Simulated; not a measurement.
# Pr2S2F2, PBEsol: a self-consistent calculation at fixed positions

Program: an electronic-structure code (development build), plane waves with its own PAW datasets. The cell is a known structure type with other elements put in, at an estimated volume. It was generated, and needn't be a real material.

## Input

Lengths are in Å, energies in eV and positions fractional. Keys for the starting density, mixing and convergence are left out.

```yaml
crystal:
  lattice:
    - [3.961569, 0.0, 0.0]
    - [0.0, 3.961569, 0.0]
    - [0.0, 0.0, 6.861671]
  atoms:
    - { symbol: Pr, position: [0.25, 0.25, 0.23005], spin: 2.0 }
    - { symbol: Pr, position: [0.75, 0.75, 0.76995], spin: 2.0 }
    - { symbol: S, position: [0.25, 0.25, 0.6504] }
    - { symbol: S, position: [0.75, 0.75, 0.3496] }
    - { symbol: F, position: [0.75, 0.25, 0.0] }
    - { symbol: F, position: [0.25, 0.75, 0.0] }
kpoints:
  mp_grid: { grid: [5, 5, 3], shift: [0.5, 0.5, 0.5] }
magnetization:
  spin_polarized: true
  magnetic_field: 5.51
scf:
  occupations: { method: methfessel_paxton, width: 0.0249 }
hamiltonian:
  pseudopotentials: { kind: paw }
  xc: pbesol
basis:
  ecutwfc: 420
```

## Result

- Free energy: -17065.7751 eV per cell, -2844.2958 eV per atom (its zero depends on the PAW datasets)
- Energy extrapolated to zero smearing: -17065.7751 eV per cell
- Valence electrons: 52
- k-points at the start of the run: 12
- Spin: collinear
- Total spin moment of the cell: about 4.0 μB

Electrons near each atom are the smooth valence density's integral over a sphere (radii in Å: Pr 1.40, S 1.32, F 0.96). The spheres may overlap, only waves up to 11 Å⁻¹ are summed, and the values aren't ionic charges. The spin moments are the program's own, from other spheres that don't overlap.

| Atom | Electrons | Spin moment, μB |
|---|---|---|
| Pr 1 | 10.35 | 1.94 |
| Pr 2 | 10.35 | 1.94 |
| S 3 | 5.38 | -0.06 |
| S 4 | 5.38 | -0.06 |
| F 5 | 6.70 | 0.00 |
| F 6 | 6.70 | 0.00 |

Long-wave Fourier components of the smooth valence density, as its integral over the cell times exp(-iG·r), in electrons:

| h k l | d, Å | Re | Im |
|---|---|---|---|
| 0 0 1 | 6.862 | 9.89 | 0.00 |
| 0 0 2 | 3.431 | -3.36 | 0.00 |
| 0 1 1 | 3.431 | -7.84 | 0.00 |
| 0 1 -1 | 3.431 | 7.84 | 0.00 |
| 1 0 1 | 3.431 | -7.84 | 0.00 |
| 1 0 -1 | 3.431 | 7.84 | 0.00 |
| 1 1 0 | 2.801 | -4.32 | 0.00 |
| 1 -1 0 | 2.801 | 4.32 | 0.00 |
| 0 1 2 | 2.594 | -5.93 | 0.00 |
| 0 1 -2 | 2.594 | 5.93 | 0.00 |
| 1 0 2 | 2.594 | -5.93 | 0.00 |
| 1 0 -2 | 2.594 | 5.93 | 0.00 |
| 1 1 1 | 2.594 | 11.2 | 0.00 |
| 1 1 -1 | 2.594 | 11.2 | 0.00 |

This state isn't known to be the ground state. An open f shell has many self-consistent states, and a run often ends in a higher one.
